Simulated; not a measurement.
# Se4Cl4Hg6, PBE: a self-consistent calculation at fixed positions

Program: an electronic-structure code (development build), plane waves with its own PAW datasets. The cell matches entry 1538505 of the Crystallography Open Database, at 1.017 times its volume per atom.

## Input

Lengths are in Å, energies in eV and positions fractional. Keys for the starting density, mixing and convergence are left out.

```yaml
crystal:
  lattice:
    - [-4.555147, 4.555147, 4.555147]
    - [4.555147, -4.555147, 4.555147]
    - [4.555147, 4.555147, -4.555147]
  atoms:
    - { symbol: Se, position: [0.548, 0.548, 0.548] }
    - { symbol: Se, position: [0.5, 0.0, 0.952] }
    - { symbol: Se, position: [0.952, 0.5, 0.0] }
    - { symbol: Se, position: [0.0, 0.952, 0.5] }
    - { symbol: Cl, position: [0.028, 0.028, 0.028] }
    - { symbol: Cl, position: [0.5, 0.0, 0.472] }
    - { symbol: Cl, position: [0.472, 0.5, 0.0] }
    - { symbol: Cl, position: [0.0, 0.472, 0.5] }
    - { symbol: Hg, position: [0.25, 0.555, 0.305] }
    - { symbol: Hg, position: [0.75, 0.945, 0.195] }
    - { symbol: Hg, position: [0.305, 0.25, 0.555] }
    - { symbol: Hg, position: [0.195, 0.75, 0.945] }
    - { symbol: Hg, position: [0.555, 0.305, 0.25] }
    - { symbol: Hg, position: [0.945, 0.195, 0.75] }
kpoints:
  mp_grid: { grid: [3, 3, 3], shift: [0.0, 0.0, 0.0] }
magnetization:
  spin_polarized: false
scf:
  occupations: { method: fermi_dirac }
  lower_state_search: "off"
hamiltonian:
  pseudopotentials: { kind: paw }
  xc: pbe
basis:
  ecutwfc: 420
```

## Result

- Free energy: -109081.0425 eV per cell, -7791.5030 eV per atom (its zero depends on the PAW datasets)
- Energy extrapolated to zero smearing: -109081.0425 eV per cell
- Valence electrons: 212
- k-points at the start of the run: 4
- Spin: not polarised

Electrons near each atom are the smooth valence density's integral over a sphere (radii in Å: Se 1.40, Cl 1.28, Hg 1.40). The spheres may overlap, only waves up to 11 Å⁻¹ are summed, and the values aren't ionic charges.

| Atom | Electrons |
|---|---|
| Se 1 | 15.05 |
| Se 2 | 15.05 |
| Se 3 | 15.05 |
| Se 4 | 15.05 |
| Cl 5 | 6.16 |
| Cl 6 | 6.16 |
| Cl 7 | 6.16 |
| Cl 8 | 6.16 |
| Hg 9 | 18.56 |
| Hg 10 | 18.56 |
| Hg 11 | 18.56 |
| Hg 12 | 18.56 |
| Hg 13 | 18.56 |
| Hg 14 | 18.56 |

Long-wave Fourier components of the smooth valence density, as its integral over the cell times exp(-iG·r), in electrons:

| h k l | d, Å | Re | Im |
|---|---|---|---|
| 0 0 1 | 6.442 | 0.00 | -15.0 |
| 0 1 0 | 6.442 | 0.00 | -15.0 |
| 0 1 -1 | 6.442 | 0.00 | 15.0 |
| 1 0 0 | 6.442 | 0.00 | -15.0 |
| 1 0 -1 | 6.442 | 0.00 | -15.0 |
| 1 -1 0 | 6.442 | 0.00 | 15.0 |
| 1 1 -1 | 4.555 | -54.5 | 0.00 |
| 1 -1 1 | 4.555 | -54.5 | 0.00 |
| 1 -1 -1 | 4.555 | -54.5 | 0.00 |
| 0 1 1 | 3.719 | 15.9 | 28.6 |
| 0 1 -2 | 3.719 | 15.9 | 28.6 |
| 0 2 -1 | 3.719 | -15.9 | 28.6 |
| 1 0 1 | 3.719 | 15.9 | 28.6 |
| 1 0 -2 | 3.719 | -15.9 | -28.6 |

This state isn't known to be the ground state.
